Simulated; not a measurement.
# ZnPtC6N6, r2SCAN: a self-consistent calculation at fixed positions

Program: an electronic-structure code (development build), plane waves with its own PAW datasets. The cell is strained, with displaced atoms. It was generated, and needn't be a real material.

## Input

Lengths are in Å, energies in eV and positions fractional. Keys for the starting density, mixing and convergence are left out.

```yaml
crystal:
  lattice:
    - [-0.15349599, 5.39160703, 5.46197574]
    - [5.02942178, 0.15766715, 5.15081261]
    - [5.25460235, 5.30562446, -0.06751342]
  atoms:
    - { symbol: Zn, position: [0.5012488, 0.50385028, 0.49538108] }
    - { symbol: Pt, position: [0.99288011, 0.00475462, 0.00172068] }
    - { symbol: C, position: [0.1964642, 0.19191589, 0.80444334] }
    - { symbol: C, position: [0.80133946, 0.81124398, 0.19234922] }
    - { symbol: C, position: [0.80952335, 0.19824143, 0.18978933] }
    - { symbol: C, position: [0.19237651, 0.81222499, 0.80244326] }
    - { symbol: C, position: [0.18326845, 0.80557923, 0.19396618] }
    - { symbol: C, position: [0.80555865, 0.19354936, 0.8043577] }
    - { symbol: "N", position: [0.29829342, 0.29641418, 0.70449166] }
    - { symbol: "N", position: [0.70436193, 0.70489198, 0.29337925] }
    - { symbol: "N", position: [0.70268979, 0.29953194, 0.28889105] }
    - { symbol: "N", position: [0.29909174, 0.70569659, 0.69552903] }
    - { symbol: "N", position: [0.29326912, 0.70725707, 0.28924908] }
    - { symbol: "N", position: [0.7075495, 0.29109486, 0.7126012] }
kpoints:
  mp_grid: { grid: [3, 3, 3], shift: [0.0, 0.5, 0.5] }
magnetization:
  spin_polarized: false
scf:
  occupations: { method: fermi_dirac, width: 0.0368 }
  lower_state_search: "off"
hamiltonian:
  pseudopotentials: { kind: paw }
  xc: r2scan
basis:
  ecutwfc: 500
```

## Result

- Free energy: -19673.4614 eV per cell, -1405.2472 eV per atom (its zero depends on the PAW datasets)
- Energy extrapolated to zero smearing: -19673.4614 eV per cell
- Valence electrons: 84
- k-points at the start of the run: 14
- Spin: not polarised

Electrons near each atom are the smooth valence density's integral over a sphere (radii in Å: Zn 1.40, Pt 1.40, C 1.06, N 1.02). The spheres may overlap, only waves up to 11 Å⁻¹ are summed, and the values aren't ionic charges.

| Atom | Electrons |
|---|---|
| Zn 1 | 11.28 |
| Pt 2 | 17.69 |
| C 3 | 4.85 |
| C 4 | 4.95 |
| C 5 | 5.17 |
| C 6 | 4.83 |
| C 7 | 4.98 |
| C 8 | 5.36 |
| N 9 | 5.48 |
| N 10 | 5.53 |
| N 11 | 5.64 |
| N 12 | 5.46 |
| N 13 | 5.52 |
| N 14 | 5.77 |

Long-wave Fourier components of the smooth valence density, as its integral over the cell times exp(-iG·r), in electrons:

| h k l | d, Å | Re | Im |
|---|---|---|---|
| 1 0 0 | 6.298 | 4.33 | 0.94 |
| 0 0 1 | 6.168 | 4.60 | -0.51 |
| 1 1 1 | 6.061 | 4.49 | 0.14 |
| 0 1 0 | 5.824 | 4.35 | -0.29 |
| 1 1 0 | 5.325 | 43.8 | -0.18 |
| 1 0 1 | 5.265 | 43.4 | 1.20 |
| 0 1 1 | 5.208 | 43.6 | -0.69 |
| 1 0 -1 | 3.865 | 14.1 | 1.17 |
| 2 1 1 | 3.835 | 13.9 | 0.35 |
| 1 1 2 | 3.733 | 13.5 | -0.42 |
| 1 -1 0 | 3.673 | 13.7 | 0.89 |
| 0 1 -1 | 3.660 | 13.3 | -1.45 |
| 1 2 1 | 3.596 | 13.7 | -0.12 |
| 2 1 0 | 3.307 | 3.86 | 1.14 |

This state isn't known to be the ground state.
